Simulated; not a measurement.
# LuN, a composed functional: a self-consistent calculation at fixed positions

Program: an electronic-structure code (development build), plane waves with its own PAW datasets. The cell is a known structure type with other elements put in, at an estimated volume, with no exact symmetry. It was generated, and needn't be a real material.

## Input

Lengths are in Å, energies in eV and positions fractional. Keys for the starting density, mixing and convergence are left out.

```yaml
crystal:
  lattice:
    - [-0.00328074, 2.33497986, 2.34116654]
    - [2.32842534, -0.00150715, 2.33939295]
    - [2.32550846, 2.3302894, 0.00140972]
  atoms:
    - { symbol: Lu, position: [0.036315, 0.941681, 0.982332] }
    - { symbol: "N", position: [0.474782, 0.51916, 0.491108] }
kpoints:
  mp_grid: { grid: [7, 7, 7], shift: [0.5, 0.5, 0.0] }
magnetization:
  spin_polarized: false
scf:
  occupations: { method: fermi_dirac, width: 0.149 }
  lower_state_search: "off"
hamiltonian:
  pseudopotentials: { kind: paw }
  xc: { exchange: { rpbe: 0.34, rpw86: 0.66 }, correlation: pbe }
basis:
  ecutwfc: 420
```

## Result

- Free energy: -15173.7471 eV per cell, -7586.8736 eV per atom (its zero depends on the PAW datasets)
- Energy extrapolated to zero smearing: -15173.7466 eV per cell
- Valence electrons: 30
- k-points at the start of the run: 172
- Spin: not polarised

Electrons near each atom are the smooth valence density's integral over a sphere (radii in Å: Lu 1.40, N 1.02). The spheres may overlap, only waves up to 11 Å⁻¹ are summed, and the values aren't ionic charges.

| Atom | Electrons |
|---|---|
| Lu 1 | 23.30 |
| N 2 | 5.00 |

Long-wave Fourier components of the smooth valence density, as its integral over the cell times exp(-iG·r), in electrons:

| h k l | d, Å | Re | Im |
|---|---|---|---|
| 1 0 0 | 2.699 | 12.5 | -4.17 |
| 0 1 0 | 2.696 | 11.9 | 6.18 |
| 1 1 1 | 2.694 | 12.4 | 3.68 |
| 0 0 1 | 2.691 | 12.8 | 1.60 |
| 1 1 0 | 2.340 | 17.1 | 2.10 |
| 1 0 1 | 2.333 | 17.1 | -1.09 |
| 0 1 1 | 2.329 | 15.6 | 6.42 |
| 2 1 1 | 1.653 | 11.2 | 0.55 |
| 0 1 -1 | 1.651 | 10.9 | 2.25 |
| 1 0 -1 | 1.651 | 10.7 | -3.14 |
| 1 -1 0 | 1.651 | 9.49 | -5.15 |
| 1 2 1 | 1.650 | 9.42 | 5.66 |
| 1 1 2 | 1.646 | 10.5 | 3.66 |
| 2 1 0 | 1.411 | 6.82 | -0.83 |

This state isn't known to be the ground state.
